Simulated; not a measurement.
# Ir2LiO6Ag3, PBE: a self-consistent calculation at fixed positions

Program: an electronic-structure code (development build), plane waves with its own PAW datasets. The cell is a slab in vacuum. It was generated, and needn't be a real material.

## Input

Lengths are in Å, energies in eV and positions fractional. Keys for the starting density, mixing and convergence are left out.

```yaml
crystal:
  lattice:
    - [5.222498, 0.0, 0.0]
    - [0.948978, 6.444413, 0.0]
    - [0.0, 0.0, 15.768112]
  atoms:
    - { symbol: Ir, position: [0.573904, 0.102581, 0.157874] }
    - { symbol: Ir, position: [0.071037, 0.159932, 0.252891] }
    - { symbol: Li, position: [0.111862, 0.030633, 0.062652] }
    - { symbol: O, position: [0.288561, 0.911353, 0.178028] }
    - { symbol: O, position: [0.373719, 0.340861, 0.237052] }
    - { symbol: O, position: [0.765979, 0.000955, 0.27072] }
    - { symbol: O, position: [0.413561, 0.190716, 0.046252] }
    - { symbol: O, position: [0.886091, 0.255417, 0.142643] }
    - { symbol: O, position: [0.785507, 0.884459, 0.075744] }
    - { symbol: Ag, position: [0.37034, 0.507467, 0.016534] }
    - { symbol: Ag, position: [0.83842, 0.581208, 0.113642] }
    - { symbol: Ag, position: [0.322915, 0.633292, 0.200935] }
kpoints:
  mp_grid: { grid: [4, 3, 1], shift: [0.5, 0.5, 0.0] }
magnetization:
  spin_polarized: false
scf:
  occupations: { method: fermi_dirac }
  lower_state_search: "off"
hamiltonian:
  pseudopotentials: { kind: paw }
  xc: pbe
basis:
  ecutwfc: 420
```

## Result

- Free energy: -50238.2420 eV per cell, -4186.5202 eV per atom (its zero depends on the PAW datasets)
- Energy extrapolated to zero smearing: -50238.0976 eV per cell
- Valence electrons: 130
- k-points at the start of the run: 6
- Spin: not polarised

Electrons near each atom are the smooth valence density's integral over a sphere (radii in Å: Ir 1.40, Li 1.40, O 0.95, Ag 1.40). The spheres may overlap, only waves up to 11 Å⁻¹ are summed, and the values aren't ionic charges.

| Atom | Electrons |
|---|---|
| Ir 1 | 16.02 |
| Ir 2 | 15.76 |
| Li 3 | 3.00 |
| O 4 | 5.68 |
| O 5 | 5.60 |
| O 6 | 5.49 |
| O 7 | 5.57 |
| O 8 | 5.61 |
| O 9 | 5.53 |
| Ag 10 | 17.91 |
| Ag 11 | 18.07 |
| Ag 12 | 18.50 |

Long-wave Fourier components of the smooth valence density, as its integral over the cell times exp(-iG·r), in electrons:

| h k l | d, Å | Re | Im |
|---|---|---|---|
| 0 0 1 | 15.768 | 66.8 | -89.8 |
| 0 0 2 | 7.884 | -22.2 | -64.6 |
| 0 1 0 | 6.444 | -7.70 | -8.94 |
| 0 1 1 | 5.965 | -24.6 | -3.88 |
| 0 1 -1 | 5.965 | -7.70 | 6.90 |
| 0 0 3 | 5.256 | -23.4 | -0.26 |
| 1 0 0 | 5.167 | -11.9 | -11.3 |
| 0 1 2 | 4.990 | -16.2 | 14.6 |
| 0 1 -2 | 4.990 | -24.0 | 2.04 |
| 1 0 1 | 4.910 | -19.8 | -1.08 |
| 1 0 -1 | 4.910 | -7.58 | -4.31 |
| 1 1 0 | 4.353 | 7.03 | 13.8 |
| 1 0 2 | 4.322 | -2.57 | 13.1 |
| 1 0 -2 | 4.322 | -16.4 | -0.84 |

This state isn't known to be the ground state.
